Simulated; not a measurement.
# Ir4Sm2, PBE +U: a self-consistent calculation at fixed positions

Program: an electronic-structure code (development build), plane waves with its own PAW datasets. The cell is a known structure type with other elements put in, then strained and with its atoms displaced. It was generated, and needn't be a real material.

## Input

Lengths are in Å, energies in eV and positions fractional. Keys for the starting density, mixing and convergence are left out.

```yaml
crystal:
  lattice:
    - [-0.021378, 3.739242, 3.74409]
    - [3.695645, -0.000941, 3.723653]
    - [3.67098, 3.694139, 0.023725]
  atoms:
    - { symbol: Ir, position: [0.64774, 0.610869, 0.618649] }
    - { symbol: Ir, position: [0.138227, 0.614888, 0.605223] }
    - { symbol: Ir, position: [0.636381, 0.615069, 0.146011] }
    - { symbol: Ir, position: [0.625029, 0.150564, 0.608969] }
    - { symbol: Sm, position: [0.024191, 0.000992, 0.972541] }
    - { symbol: Sm, position: [0.245842, 0.251438, 0.245064] }
kpoints:
  mp_grid: { grid: [4, 4, 4], shift: [0.0, 0.5, 0.0] }
magnetization:
  spin_polarized: false
scf:
  occupations: { method: gaussian, width: 0.1538 }
hamiltonian:
  pseudopotentials: { kind: paw }
  xc: pbe
  hubbard:
    projectors: all-electron-ortho-atomic
    sites:
      - { species: Ir, l: d, u_eff: 3.04 }
      - { species: Sm, l: f, u_eff: 5.61 }
basis:
  ecutwfc: 420
```

## Result

- Free energy: -64210.3079 eV per cell, -10701.7180 eV per atom (its zero depends on the PAW datasets)
- Energy extrapolated to zero smearing: -64210.2631 eV per cell
- Valence electrons: 100
- k-points at the start of the run: 32
- Spin: not polarised

Electrons near each atom are the smooth valence density's integral over a sphere (radii in Å: Ir 1.40, Sm 1.40). The spheres may overlap, only waves up to 11 Å⁻¹ are summed, and the values aren't ionic charges.

| Atom | Electrons |
|---|---|
| Ir 1 | 16.40 |
| Ir 2 | 16.38 |
| Ir 3 | 16.44 |
| Ir 4 | 16.44 |
| Sm 5 | 13.94 |
| Sm 6 | 13.98 |

Eigenvalues of the Hubbard occupation matrices (for one spin):

- Ir 1 5d: 0.72 0.73 0.82 0.87 0.87
- Ir 2 5d: 0.73 0.73 0.82 0.87 0.87
- Ir 3 5d: 0.72 0.73 0.82 0.86 0.88
- Ir 4 5d: 0.73 0.74 0.82 0.85 0.87
- Sm 5 4f: 0.01 0.01 0.01 0.01 0.81 0.98 0.98
- Sm 6 4f: 0.01 0.01 0.01 0.01 0.84 0.96 0.98

Long-wave Fourier components of the smooth valence density, as its integral over the cell times exp(-iG·r), in electrons:

| h k l | d, Å | Re | Im |
|---|---|---|---|
| 1 0 0 | 4.318 | -5.41 | 6.24 |
| 0 1 0 | 4.287 | -10.4 | 3.38 |
| 1 1 1 | 4.285 | -8.00 | -5.78 |
| 0 0 1 | 4.249 | -10.2 | 5.14 |
| 1 1 0 | 3.722 | 1.25 | -1.97 |
| 1 0 1 | 3.717 | 1.90 | -0.52 |
| 0 1 1 | 3.694 | 5.15 | 1.74 |
| 2 1 1 | 2.646 | 14.9 | -1.66 |
| 1 -1 0 | 2.636 | 14.8 | -4.11 |
| 1 2 1 | 2.623 | 15.0 | 2.39 |
| 1 0 -1 | 2.620 | 14.5 | -3.63 |
| 0 1 -1 | 2.614 | 15.2 | -1.18 |
| 1 1 2 | 2.604 | 14.8 | 6.38 |
| 2 0 1 | 2.255 | 15.2 | 15.8 |

This state isn't known to be the ground state.
